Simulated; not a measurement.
# S6Ag2Br2Bi4, a composed functional: a self-consistent calculation at fixed positions

Program: an electronic-structure code (development build), plane waves with its own PAW datasets. The cell is a known structure type with other elements put in, then strained and with its atoms displaced. It was generated, and needn't be a real material.

## Input

Lengths are in Å, energies in eV and positions fractional. Keys for the starting density, mixing and convergence are left out.

```yaml
crystal:
  lattice:
    - [7.911141, 0.053415, -0.015358]
    - [0.027509, 4.093667, -0.02095]
    - [-2.536454, -0.072221, 10.739675]
  atoms:
    - { symbol: S, position: [0.03449, 0.228492, 0.133249] }
    - { symbol: S, position: [0.949578, 0.765516, 0.856867] }
    - { symbol: Ag, position: [0.045198, 0.277927, 0.400153] }
    - { symbol: Ag, position: [0.938248, 0.752235, 0.606025] }
    - { symbol: S, position: [0.659008, 0.266668, 0.596175] }
    - { symbol: S, position: [0.284985, 0.756484, 0.416173] }
    - { symbol: S, position: [0.196058, 0.214611, 0.659725] }
    - { symbol: S, position: [0.810011, 0.722805, 0.342394] }
    - { symbol: Br, position: [0.597816, 0.237407, 0.88924] }
    - { symbol: Br, position: [0.414641, 0.768003, 0.088239] }
    - { symbol: Bi, position: [0.558497, 0.249313, 0.33859] }
    - { symbol: Bi, position: [0.469561, 0.758591, 0.670312] }
    - { symbol: Bi, position: [0.181259, 0.240581, 0.931231] }
    - { symbol: Bi, position: [0.832434, 0.753456, 0.084661] }
kpoints:
  mp_grid: { grid: [3, 5, 2], shift: [0.5, 0.0, 0.0] }
magnetization:
  spin_polarized: false
scf:
  occupations: { method: fermi_dirac, width: 0.0359 }
  lower_state_search: "off"
hamiltonian:
  pseudopotentials: { kind: paw }
  xc: { exchange: { rpw86: 0.59, pbe: 0.41 }, correlation: pbe }
basis:
  ecutwfc: 420
```

## Result

- Free energy: -76097.4898 eV per cell, -5435.5350 eV per atom (its zero depends on the PAW datasets)
- Energy extrapolated to zero smearing: -76097.4896 eV per cell
- Valence electrons: 148
- k-points at the start of the run: 16
- Spin: not polarised

Electrons near each atom are the smooth valence density's integral over a sphere (radii in Å: S 1.32, Ag 1.40, Br 1.40, Bi 1.40). The spheres may overlap, only waves up to 11 Å⁻¹ are summed, and the values aren't ionic charges.

| Atom | Electrons |
|---|---|
| S 1 | 5.36 |
| S 2 | 5.24 |
| Ag 3 | 17.91 |
| Ag 4 | 17.85 |
| S 5 | 5.23 |
| S 6 | 5.14 |
| S 7 | 5.20 |
| S 8 | 5.27 |
| Br 9 | 6.08 |
| Br 10 | 6.08 |
| Bi 11 | 12.55 |
| Bi 12 | 12.59 |
| Bi 13 | 12.63 |
| Bi 14 | 12.69 |

Long-wave Fourier components of the smooth valence density, as its integral over the cell times exp(-iG·r), in electrons:

| h k l | d, Å | Re | Im |
|---|---|---|---|
| 0 0 1 | 10.734 | -16.4 | 1.16 |
| 1 0 0 | 7.696 | 19.8 | 3.47 |
| 1 0 -1 | 7.079 | -10.6 | 0.86 |
| 1 0 1 | 5.664 | 2.16 | -5.10 |
| 0 0 2 | 5.367 | 12.8 | -0.86 |
| 1 0 -2 | 4.976 | 4.72 | -4.00 |
| 0 1 0 | 4.093 | 0.69 | 0.26 |
| 1 0 2 | 3.990 | 28.9 | -3.50 |
| 2 0 -1 | 3.922 | -18.5 | 0.94 |
| 2 0 0 | 3.848 | 26.9 | -0.67 |
| 0 1 -1 | 3.838 | 19.6 | -2.84 |
| 0 1 1 | 3.812 | -12.3 | 3.11 |
| 1 1 0 | 3.630 | -20.5 | -0.43 |
| 1 -1 0 | 3.598 | 16.4 | -2.31 |

This state isn't known to be the ground state.
